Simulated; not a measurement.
# Sn2Ca6H4, r2SCAN with spin-orbit coupling: a self-consistent calculation at fixed positions

Program: an electronic-structure code (development build), plane waves with its own PAW datasets. The cell matches entry 4323536 of the Crystallography Open Database, at 1.028 times its volume per atom.

## Input

Lengths are in Å, energies in eV and positions fractional. Keys for the starting density, mixing and convergence are left out.

```yaml
crystal:
  lattice:
    - [4.474564, 5.738808, 0.0]
    - [4.474564, -5.738808, 0.0]
    - [0.0, 0.0, -5.268943]
  atoms:
    - { symbol: Sn, position: [0.69299, 0.30701, 0.75] }
    - { symbol: Sn, position: [0.30701, 0.69299, 0.25] }
    - { symbol: Ca, position: [0.1105, 0.8895, 0.75] }
    - { symbol: Ca, position: [0.8895, 0.1105, 0.25] }
    - { symbol: Ca, position: [0.59063, 0.81357, 0.75] }
    - { symbol: Ca, position: [0.40937, 0.18643, 0.25] }
    - { symbol: Ca, position: [0.81357, 0.59063, 0.25] }
    - { symbol: Ca, position: [0.18643, 0.40937, 0.75] }
    - { symbol: H, position: [0.149, 0.149, 0.0] }
    - { symbol: H, position: [0.851, 0.851, 0.5] }
    - { symbol: H, position: [0.851, 0.851, 0.0] }
    - { symbol: H, position: [0.149, 0.149, 0.5] }
kpoints:
  mp_grid: { grid: [3, 3, 4], shift: [0.5, 0.5, 0.5] }
magnetization:
  noncollinear: true
  spin_orbit: true
scf:
  occupations: { method: gaussian, width: 0.0184 }
hamiltonian:
  pseudopotentials: { kind: paw_fr }
  xc: r2scan
basis:
  ecutwfc: 500
```

## Result

- Free energy: -23056.1592 eV per cell, -1921.3466 eV per atom (its zero depends on the PAW datasets)
- Energy extrapolated to zero smearing: -23056.1592 eV per cell
- Valence electrons: 92
- k-points at the start of the run: 8
- Spin: spinor wavefunctions, with every site's spin moment under 0.01 μB

Electrons near each atom are the smooth valence density's integral over a sphere (radii in Å: Sn 1.40, Ca 1.40, H 0.66). The spheres may overlap, only waves up to 11 Å⁻¹ are summed, and the values aren't ionic charges.

| Atom | Electrons |
|---|---|
| Sn 1 | 12.29 |
| Sn 2 | 12.29 |
| Ca 3 | 8.42 |
| Ca 4 | 8.42 |
| Ca 5 | 8.38 |
| Ca 6 | 8.38 |
| Ca 7 | 8.38 |
| Ca 8 | 8.38 |
| H 9 | 0.69 |
| H 10 | 0.69 |
| H 11 | 0.69 |
| H 12 | 0.69 |

Long-wave Fourier components of the smooth valence density, as its integral over the cell times exp(-iG·r), in electrons:

| h k l | d, Å | Re | Im |
|---|---|---|---|
| 0 1 0 | 7.057 | -1.07 | 0.00 |
| 1 0 0 | 7.057 | -1.07 | 0.00 |
| 1 -1 0 | 5.739 | -5.75 | 0.00 |
| 1 1 0 | 4.475 | 11.2 | 0.00 |
| 0 1 1 | 4.222 | 5.36 | 0.00 |
| 0 1 -1 | 4.222 | -5.36 | 0.00 |
| 1 0 1 | 4.222 | -5.36 | 0.00 |
| 1 0 -1 | 4.222 | 5.36 | 0.00 |
| 1 -1 1 | 3.881 | -0.12 | 0.00 |
| 1 -1 -1 | 3.881 | 0.12 | 0.00 |
| 0 2 0 | 3.529 | -16.4 | 0.00 |
| 2 0 0 | 3.529 | -16.4 | 0.00 |
| 1 -2 0 | 3.518 | 16.2 | 0.00 |
| 2 -1 0 | 3.518 | 16.2 | 0.00 |

This state isn't known to be the ground state.
